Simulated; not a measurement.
# Zn4P4Yb2H2Cl2Er2, PBE: a self-consistent calculation at fixed positions

Program: an electronic-structure code (development build), plane waves with its own PAW datasets. The cell is a stack of two films. It was generated, and needn't be a real material.

## Input

Lengths are in Å, energies in eV and positions fractional. Keys for the starting density, mixing and convergence are left out.

```yaml
crystal:
  lattice:
    - [3.831294, 0.060824, -0.01923]
    - [2.04705, 8.470101, 0.143687]
    - [-0.049643, 0.183181, 9.990827]
  atoms:
    - { symbol: Zn, position: [0.480224, 0.319947, 0.037375] }
    - { symbol: Zn, position: [0.838734, 0.549978, 0.34816] }
    - { symbol: Zn, position: [0.039192, 0.179756, 0.235389] }
    - { symbol: Zn, position: [0.401082, 0.431573, 0.513753] }
    - { symbol: P, position: [0.629417, 0.039921, 0.172228] }
    - { symbol: P, position: [0.986987, 0.249035, 0.471252] }
    - { symbol: P, position: [0.882329, 0.495468, 0.137606] }
    - { symbol: P, position: [0.229317, 0.72481, 0.419237] }
    - { symbol: Yb, position: [0.219789, 0.80706, 0.137898] }
    - { symbol: Yb, position: [0.637565, 0.967887, 0.456822] }
    - { symbol: H, position: [0.513258, 0.665813, 0.842848] }
    - { symbol: H, position: [0.138374, 0.467508, 0.734761] }
    - { symbol: Cl, position: [0.258824, 0.212205, 0.916315] }
    - { symbol: Cl, position: [0.415255, 0.909094, 0.656898] }
    - { symbol: Er, position: [0.656082, 0.409661, 0.825727] }
    - { symbol: Er, position: [0.033881, 0.714916, 0.752366] }
kpoints:
  mp_grid: { grid: [5, 2, 2], shift: [0.5, 0.0, 0.5] }
magnetization:
  spin_polarized: false
scf:
  occupations: { method: fermi_dirac }
  lower_state_search: "off"
hamiltonian:
  pseudopotentials: { kind: paw }
  xc: pbe
basis:
  ecutwfc: 420
```

## Result

- Free energy: -70258.3915 eV per cell, -4391.1495 eV per atom (its zero depends on the PAW datasets)
- Energy extrapolated to zero smearing: -70257.7571 eV per cell
- Valence electrons: 176
- k-points at the start of the run: 10
- Spin: not polarised

Electrons near each atom are the smooth valence density's integral over a sphere (radii in Å: Zn 1.40, P 1.39, Yb 1.40, H 0.66, Cl 1.28, Er 1.40). The spheres may overlap, only waves up to 11 Å⁻¹ are summed, and the values aren't ionic charges.

| Atom | Electrons |
|---|---|
| Zn 1 | 12.05 |
| Zn 2 | 11.45 |
| Zn 3 | 11.39 |
| Zn 4 | 11.20 |
| P 5 | 4.69 |
| P 6 | 4.44 |
| P 7 | 4.51 |
| P 8 | 4.56 |
| Yb 9 | 22.02 |
| Yb 10 | 22.24 |
| H 11 | 0.71 |
| H 12 | 0.70 |
| Cl 13 | 6.61 |
| Cl 14 | 6.44 |
| Er 15 | 20.24 |
| Er 16 | 20.11 |

Long-wave Fourier components of the smooth valence density, as its integral over the cell times exp(-iG·r), in electrons:

| h k l | d, Å | Re | Im |
|---|---|---|---|
| 0 0 1 | 9.985 | -4.20 | -6.77 |
| 0 1 0 | 8.432 | -8.32 | 9.46 |
| 0 1 1 | 6.562 | -15.7 | -33.1 |
| 0 1 -1 | 6.329 | -11.2 | 13.0 |
| 0 0 2 | 4.993 | -7.23 | 5.52 |
| 0 1 2 | 4.367 | 30.2 | -38.5 |
| 0 1 -2 | 4.229 | -5.06 | -1.69 |
| 0 2 0 | 4.216 | -5.34 | 29.6 |
| 0 2 1 | 3.936 | -45.9 | 2.17 |
| 0 2 -1 | 3.834 | -26.9 | 9.31 |
| 1 1 0 | 3.760 | 13.5 | 13.4 |
| 1 0 0 | 3.709 | -5.91 | -0.81 |
| 1 1 -1 | 3.522 | 45.6 | -13.5 |
| 1 1 1 | 3.516 | 10.3 | -5.56 |

This state isn't known to be the ground state.
